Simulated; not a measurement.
# Ho4Au4Ge4, a composed functional: a self-consistent calculation at fixed positions

Program: an electronic-structure code (development build), plane waves with its own PAW datasets. The cell is disordered. It was generated, and needn't be a real material.

## Input

Lengths are in Å, energies in eV and positions fractional. Keys for the starting density, mixing and convergence are left out.

```yaml
crystal:
  lattice:
    - [6.411474, 0.680344, 0.790719]
    - [0.724982, 6.423698, -1.572219]
    - [0.508998, 0.958449, 6.126244]
  atoms:
    - { symbol: Ho, position: [0.316002, 0.024352, 0.548326] }
    - { symbol: Ho, position: [0.327033, 0.959891, 0.038705] }
    - { symbol: Ho, position: [0.836114, 0.904399, 0.044773] }
    - { symbol: Ho, position: [0.727578, 0.512526, 0.766962] }
    - { symbol: Au, position: [0.921932, 0.174046, 0.414404] }
    - { symbol: Au, position: [0.770186, 0.857879, 0.519378] }
    - { symbol: Au, position: [0.142957, 0.652703, 0.290646] }
    - { symbol: Au, position: [0.442661, 0.322337, 0.248292] }
    - { symbol: Ge, position: [0.299007, 0.607667, 0.623967] }
    - { symbol: Ge, position: [0.546953, 0.666091, 0.259277] }
    - { symbol: Ge, position: [0.877803, 0.415689, 0.142265] }
    - { symbol: Ge, position: [0.357232, 0.338377, 0.859155] }
kpoints:
  mp_grid: { grid: [3, 3, 3], shift: [0.0, 0.0, 0.5] }
magnetization:
  spin_polarized: false
scf:
  occupations: { method: fermi_dirac }
  lower_state_search: "off"
hamiltonian:
  pseudopotentials: { kind: paw }
  xc: { exchange: slater, correlation: lda }
basis:
  ecutwfc: 420
```

## Result

- Free energy: -112716.9260 eV per cell, -9393.0772 eV per atom (its zero depends on the PAW datasets)
- Energy extrapolated to zero smearing: -112715.5998 eV per cell
- Valence electrons: 216
- k-points at the start of the run: 14
- Spin: not polarised

Electrons near each atom are the smooth valence density's integral over a sphere (radii in Å: Ho 1.40, Au 1.40, Ge 1.40). The spheres may overlap, only waves up to 11 Å⁻¹ are summed, and the values aren't ionic charges.

| Atom | Electrons |
|---|---|
| Ho 1 | 19.12 |
| Ho 2 | 19.12 |
| Ho 3 | 19.01 |
| Ho 4 | 19.08 |
| Au 5 | 18.00 |
| Au 6 | 18.03 |
| Au 7 | 18.08 |
| Au 8 | 18.04 |
| Ge 9 | 13.11 |
| Ge 10 | 13.39 |
| Ge 11 | 13.08 |
| Ge 12 | 13.05 |

Long-wave Fourier components of the smooth valence density, as its integral over the cell times exp(-iG·r), in electrons:

| h k l | d, Å | Re | Im |
|---|---|---|---|
| 0 1 0 | 6.498 | 0.73 | 12.4 |
| 1 0 0 | 6.211 | -12.2 | -3.07 |
| 0 0 1 | 6.031 | -8.93 | -28.9 |
| 1 1 0 | 5.024 | 0.00 | -3.75 |
| 1 0 1 | 4.946 | -7.76 | -5.57 |
| 0 1 -1 | 4.708 | -6.51 | 1.02 |
| 0 1 1 | 4.180 | -3.92 | -7.58 |
| 1 -1 0 | 4.096 | 15.7 | -11.3 |
| 1 1 1 | 4.061 | 2.66 | -8.62 |
| 1 0 -1 | 3.894 | -3.13 | 14.1 |
| 1 -1 1 | 3.821 | 16.0 | -9.92 |
| 1 1 -1 | 3.686 | -18.5 | 9.92 |
| 0 2 0 | 3.249 | 21.0 | 13.1 |
| 1 2 0 | 3.152 | -27.7 | -7.50 |

This state isn't known to be the ground state.
